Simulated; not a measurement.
# CdHgCo6N2, PBE: a self-consistent calculation at fixed positions

Program: an electronic-structure code (development build), plane waves with its own PAW datasets. The cell is a crystal's, with a point defect. It was generated, and needn't be a real material.

## Input

Lengths are in Å, energies in eV and positions fractional. Keys for the starting density, mixing and convergence are left out.

```yaml
crystal:
  lattice:
    - [7.805298, 0.021311, -0.063836]
    - [0.010655, 3.920012, 0.02664]
    - [-0.031918, 0.02664, 3.898786]
  atoms:
    - { symbol: Cd, position: [0.003741, 0.978418, 0.993964] }
    - { symbol: Hg, position: [0.505295, 0.006891, 0.995604] }
    - { symbol: Co, position: [0.987735, 0.489105, 0.503719] }
    - { symbol: Co, position: [0.500681, 0.489784, 0.505942] }
    - { symbol: Co, position: [0.250664, 0.992008, 0.518032] }
    - { symbol: Co, position: [0.742472, 0.010074, 0.494702] }
    - { symbol: Co, position: [0.248552, 0.494586, 0.96524] }
    - { symbol: Co, position: [0.749092, 0.497622, 0.010414] }
    - { symbol: "N", position: [0.253352, 0.496044, 0.508273] }
    - { symbol: "N", position: [0.760152, 0.492813, 0.501544] }
kpoints:
  mp_grid: { grid: [3, 5, 5], shift: [0.0, 0.5, 0.5] }
magnetization:
  spin_polarized: false
scf:
  occupations: { method: cold, width: 0.2447 }
  lower_state_search: "off"
hamiltonian:
  pseudopotentials: { kind: paw }
  xc: pbe
total_charge: 1
basis:
  ecutwfc: 420
```

## Result

- Free energy: -53607.8058 eV per cell, -5360.7806 eV per atom (its zero depends on the PAW datasets)
- Energy extrapolated to zero smearing: -53607.8493 eV per cell
- Valence electrons: 151
- k-points at the start of the run: 38
- Spin: not polarised

Electrons near each atom are the smooth valence density's integral over a sphere (radii in Å: Cd 1.40, Hg 1.40, Co 1.39, N 1.02). The spheres may overlap, only waves up to 11 Å⁻¹ are summed, and the values aren't ionic charges.

| Atom | Electrons |
|---|---|
| Cd 1 | 18.84 |
| Hg 2 | 18.72 |
| Co 3 | 17.06 |
| Co 4 | 16.84 |
| Co 5 | 16.85 |
| Co 6 | 16.90 |
| Co 7 | 17.04 |
| Co 8 | 16.91 |
| N 9 | 4.99 |
| N 10 | 5.05 |

Long-wave Fourier components of the smooth valence density, as its integral over the cell times exp(-iG·r), in electrons:

| h k l | d, Å | Re | Im |
|---|---|---|---|
| 1 0 0 | 7.804 | -0.43 | 1.46 |
| 0 1 0 | 3.920 | -5.37 | -1.56 |
| 2 0 0 | 3.902 | -5.37 | -0.64 |
| 0 0 1 | 3.898 | -5.53 | 5.37 |
| 1 1 0 | 3.511 | 1.30 | 1.58 |
| 1 0 -1 | 3.510 | -4.58 | -0.78 |
| 1 -1 0 | 3.495 | -1.71 | -3.58 |
| 1 0 1 | 3.465 | 7.34 | -0.71 |
| 0 1 1 | 2.783 | 6.56 | 1.62 |
| 2 0 -1 | 2.781 | 6.60 | -1.53 |
| 2 1 0 | 2.773 | 6.48 | -3.77 |
| 2 -1 0 | 2.758 | 6.20 | -4.92 |
| 0 1 -1 | 2.745 | 6.41 | 3.60 |
| 2 0 1 | 2.736 | 6.36 | -4.42 |

This state isn't known to be the ground state.
